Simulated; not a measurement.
# PHf, a composed functional: a self-consistent calculation at fixed positions

Program: an electronic-structure code (development build), plane waves with its own PAW datasets. The system is an isolated atom, molecule or cluster in a periodic box.

## Input

Lengths are in Å, energies in eV and positions fractional. Keys for the starting density, mixing and convergence are left out.

```yaml
crystal:
  lattice:
    - [9.328533, 0.0, 0.0]
    - [0.0, 10.149331, 0.0]
    - [0.0, 0.0, 10.252754]
  atoms:
    - { symbol: P, position: [0.442940817, 0.593682347, 0.577251381], spin: 0.5 }
    - { symbol: Hf, position: [0.557059183, 0.406317653, 0.422748619], spin: 0.5 }
kpoints:
  mp_grid: { grid: [1, 1, 1], shift: [0.0, 0.0, 0.0] }
magnetization:
  spin_polarized: true
scf:
  occupations: { method: fermi_dirac }
hamiltonian:
  pseudopotentials: { kind: paw }
  xc:
    exchange: { pbe: { weight: 1.0, kappa: 0.515, mu: 0.2534 } }
    correlation: pbesol
basis:
  ecutwfc: 420
```

## Result

- Free energy: -16518.4373 eV per cell, -8259.2186 eV per atom (its zero depends on the PAW datasets)
- Energy extrapolated to zero smearing: -16518.3344 eV per cell
- Valence electrons: 31
- k-points at the start of the run: 1
- Spin: collinear
- Total spin moment of the cell: about 0.9 μB

Electrons near each atom are the smooth valence density's integral over a sphere (radii in Å: P 1.39, Hf 1.40). The spheres may overlap, only waves up to 11 Å⁻¹ are summed, and the values aren't ionic charges. The spin moments are the program's own, from other spheres that don't overlap.

| Atom | Electrons | Spin moment, μB |
|---|---|---|
| P 1 | 3.98 | 0.46 |
| Hf 2 | 23.61 | -0.01 |

Long-wave Fourier components of the smooth valence density, as its integral over the cell times exp(-iG·r), in electrons:

| h k l | d, Å | Re | Im |
|---|---|---|---|
| 0 0 1 | 10.253 | -26.0 | -9.19 |
| 0 1 0 | 10.149 | -24.5 | -10.9 |
| 1 0 0 | 9.329 | -27.3 | 6.86 |
| 0 1 1 | 7.213 | 13.5 | 16.9 |
| 0 1 -1 | 7.213 | 27.8 | 1.98 |
| 1 0 1 | 6.900 | 27.5 | 2.42 |
| 1 0 -1 | 6.900 | 18.5 | -14.3 |
| 1 1 0 | 6.868 | 26.9 | 4.35 |
| 1 -1 0 | 6.868 | 16.3 | -15.5 |
| 1 1 1 | 5.706 | -20.0 | -12.2 |
| 1 1 -1 | 5.706 | -25.5 | 4.70 |
| 1 -1 1 | 5.706 | -23.6 | 8.29 |
| 1 -1 -1 | 5.706 | -3.89 | 18.4 |
| 0 0 2 | 5.126 | 14.5 | 15.1 |

This state isn't known to be the ground state.
